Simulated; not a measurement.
# Ga3Dy, PBE: a self-consistent calculation at fixed positions

Program: an electronic-structure code (development build), plane waves with its own PAW datasets. The cell is strained, with displaced atoms. It was generated, and needn't be a real material.

## Input

Lengths are in Å, energies in eV and positions fractional. Keys for the starting density, mixing and convergence are left out.

```yaml
crystal:
  lattice:
    - [4.499332, -0.053178, -0.06147]
    - [-0.053178, 4.399081, 0.018963]
    - [-0.06147, 0.018963, 4.293385]
  atoms:
    - { symbol: Ga, position: [0.98968, 0.501144, 0.510298] }
    - { symbol: Ga, position: [0.501349, 0.992856, 0.492519] }
    - { symbol: Ga, position: [0.514791, 0.498822, 0.006609] }
    - { symbol: Dy, position: [0.021797, 0.002793, 0.000454] }
kpoints:
  mp_grid: { grid: [4, 4, 4], shift: [0.0, 0.0, 0.0] }
magnetization:
  spin_polarized: true
scf:
  occupations: { method: fermi_dirac }
hamiltonian:
  pseudopotentials: { kind: paw }
  xc: pbe
basis:
  ecutwfc: 420
```

## Result

- Free energy: -21956.4651 eV per cell, -5489.1163 eV per atom (its zero depends on the PAW datasets)
- Energy extrapolated to zero smearing: -21956.3841 eV per cell
- Valence electrons: 59
- k-points at the start of the run: 36
- Spin: collinear
- Total spin moment of the cell: about 4.7 μB

Electrons near each atom are the smooth valence density's integral over a sphere (radii in Å: Ga 1.40, Dy 1.40). The spheres may overlap, only waves up to 11 Å⁻¹ are summed, and the values aren't ionic charges. The spin moments are the program's own, from other spheres that don't overlap.

| Atom | Electrons | Spin moment, μB |
|---|---|---|
| Ga 1 | 11.92 | -0.01 |
| Ga 2 | 11.90 | -0.01 |
| Ga 3 | 11.89 | -0.01 |
| Dy 4 | 17.89 | 4.67 |

Long-wave Fourier components of the smooth valence density, as its integral over the cell times exp(-iG·r), in electrons:

| h k l | d, Å | Re | Im |
|---|---|---|---|
| 1 0 0 | 4.497 | 4.85 | -0.37 |
| 0 1 0 | 4.398 | 4.89 | 0.20 |
| 0 0 1 | 4.292 | 4.84 | -0.30 |
| 1 -1 0 | 3.182 | 3.58 | -2.67 |
| 1 0 -1 | 3.149 | 3.60 | -2.98 |
| 1 1 0 | 3.108 | 3.40 | -3.64 |
| 0 1 1 | 3.084 | 3.57 | -1.46 |
| 1 0 1 | 3.063 | 3.46 | -0.18 |
| 0 1 -1 | 3.059 | 3.50 | -0.08 |
| 1 -1 -1 | 2.588 | 35.9 | -1.48 |
| 1 1 -1 | 2.533 | 35.3 | -1.10 |
| 1 -1 1 | 2.526 | 35.2 | -2.48 |
| 1 1 1 | 2.501 | 34.9 | -2.10 |
| 2 0 0 | 2.248 | 31.9 | -3.17 |

This state isn't known to be the ground state. An open f shell has many self-consistent states, and a run often ends in a higher one.
